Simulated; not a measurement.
# CoO2H, a composed functional +U: a self-consistent calculation at fixed positions

Program: an electronic-structure code (development build), plane waves with its own PAW datasets. The cell is a slab in vacuum. It was generated, and needn't be a real material.

## Input

Lengths are in Å, energies in eV and positions fractional. Keys for the starting density, mixing and convergence are left out.

```yaml
crystal:
  lattice:
    - [2.768832, 0.0, 0.0]
    - [-1.602154, -4.324218, 0.0]
    - [0.0, 0.0, 12.630087]
  atoms:
    - { symbol: Co, position: [0.35718, 0.917748, 0.150736] }
    - { symbol: O, position: [0.500542, 0.19957, 0.037547] }
    - { symbol: O, position: [0.786182, 0.742034, 0.075764] }
    - { symbol: H, position: [0.650961, 0.464873, 0.053842] }
kpoints:
  mp_grid: { grid: [7, 4, 1], shift: [0.5, 0.5, 0.0] }
magnetization:
  spin_polarized: true
scf:
  occupations: { method: fermi_dirac, width: 0.0543 }
hamiltonian:
  pseudopotentials: { kind: paw }
  xc: { exchange: r2scan, correlation: pbe }
  hubbard:
    projectors: all-electron-ortho-atomic
    sites: [{ species: Co, l: d, u_eff: 2.3 }]
basis:
  ecutwfc: 500
```

## Result

- Free energy: -6277.7207 eV per cell, -1569.4302 eV per atom (its zero depends on the PAW datasets)
- Energy extrapolated to zero smearing: -6277.7159 eV per cell
- Valence electrons: 30
- k-points at the start of the run: 14
- Spin: collinear
- Total spin moment of the cell: about 4.0 μB

Electrons near each atom are the smooth valence density's integral over a sphere (radii in Å: Co 1.39, O 0.95, H 0.66). The spheres may overlap, only waves up to 11 Å⁻¹ are summed, and the values aren't ionic charges. The spin moments are the program's own, from other spheres that don't overlap.

| Atom | Electrons | Spin moment, μB |
|---|---|---|
| Co 1 | 17.06 | 2.29 |
| O 2 | 5.55 | 0.46 |
| O 3 | 5.75 | 0.24 |
| H 4 | 0.84 | 0.00 |

Eigenvalues of the Hubbard occupation matrices (spin up; spin down):

- Co 1 3d: 0.96 0.99 0.99 1.00 1.00; 0.08 0.19 0.26 0.89 0.96

Long-wave Fourier components of the smooth valence density, as the integral over the cell of the density times exp(-iG·r), in electrons:

| h k l | d, Å | Re | Im |
|---|---|---|---|
| 0 0 1 | 12.630 | 21.7 | -17.8 |
| 0 0 2 | 6.315 | 4.17 | -22.5 |
| 0 1 0 | 4.324 | 13.1 | 7.20 |
| 0 0 3 | 4.210 | -8.59 | -13.4 |
| 0 1 1 | 4.091 | 14.7 | -6.11 |
| 0 1 -1 | 4.091 | 1.05 | 13.7 |
| 0 1 2 | 3.568 | 5.24 | -14.6 |
| 0 1 -2 | 3.568 | -11.0 | 7.67 |
| 0 0 4 | 3.158 | -9.07 | -0.79 |
| 0 1 3 | 3.017 | -6.14 | -12.0 |
| 0 1 -3 | 3.017 | -13.0 | -5.07 |
| 1 -1 0 | 2.673 | -7.93 | -9.82 |
| 1 -1 1 | 2.615 | -8.93 | -0.51 |
| 1 -1 -1 | 2.615 | 1.20 | -14.7 |

This state isn't known to be the ground state.
